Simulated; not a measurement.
# GdPd2Al3, r2SCAN: a self-consistent calculation at fixed positions

Program: an electronic-structure code (development build), plane waves with its own PAW datasets. The cell is strained, with displaced atoms. It was generated, and needn't be a real material.

## Input

Lengths are in Å, energies in eV and positions fractional. Keys for the starting density, mixing and convergence are left out.

```yaml
crystal:
  lattice:
    - [5.571289, -0.095351, -0.151769]
    - [-2.868221, 4.614581, -0.062707]
    - [-0.118043, -0.124469, 4.316482]
  atoms:
    - { symbol: Gd, position: [0.056824, 0.061983, 0.017617] }
    - { symbol: Pd, position: [0.274724, 0.650595, 0.02963] }
    - { symbol: Pd, position: [0.669001, 0.384487, 0.114962] }
    - { symbol: Al, position: [0.560949, 0.048976, 0.372027] }
    - { symbol: Al, position: [0.489665, 0.57562, 0.446846] }
    - { symbol: Al, position: [0.981019, 0.478136, 0.495127] }
kpoints:
  mp_grid: { grid: [4, 4, 4], shift: [0.0, 0.5, 0.5] }
magnetization:
  spin_polarized: false
scf:
  occupations: { method: fermi_dirac }
  lower_state_search: standard
hamiltonian:
  pseudopotentials: { kind: paw }
  xc: r2scan
basis:
  ecutwfc: 500
```

## Result

- Free energy: -24931.3120 eV per cell, -4155.2187 eV per atom (its zero depends on the PAW datasets)
- Energy extrapolated to zero smearing: -24931.2308 eV per cell
- Valence electrons: 63
- k-points at the start of the run: 32
- Spin: not polarised

Electrons near each atom are the smooth valence density's integral over a sphere (radii in Å: Gd 1.40, Pd 1.40, Al 1.40). The spheres may overlap, only waves up to 11 Å⁻¹ are summed, and the values aren't ionic charges.

| Atom | Electrons |
|---|---|
| Gd 1 | 15.89 |
| Pd 2 | 17.70 |
| Pd 3 | 17.89 |
| Al 4 | 3.40 |
| Al 5 | 2.58 |
| Al 6 | 2.72 |

Long-wave Fourier components of the smooth valence density, as its integral over the cell times exp(-iG·r), in electrons:

| h k l | d, Å | Re | Im |
|---|---|---|---|
| 1 -1 0 | 4.830 | -1.75 | -2.58 |
| 1 0 0 | 4.671 | 2.02 | -5.92 |
| 0 1 0 | 4.559 | -8.34 | -3.07 |
| 0 0 1 | 4.306 | 34.7 | -15.4 |
| 1 0 -1 | 3.297 | -0.20 | -12.2 |
| 1 -1 -1 | 3.241 | 7.37 | -3.09 |
| 0 1 -1 | 3.229 | 1.26 | -6.67 |
| 1 -1 1 | 3.188 | -5.12 | 1.92 |
| 1 0 1 | 3.049 | 8.52 | -4.08 |
| 0 1 1 | 3.040 | -6.86 | 5.42 |
| 2 -1 0 | 2.781 | 28.3 | 6.05 |
| 1 -2 0 | 2.710 | 27.8 | 11.6 |
| 1 1 0 | 2.626 | 25.7 | -5.02 |
| 2 -2 0 | 2.415 | 0.09 | -4.81 |

This state isn't known to be the ground state.
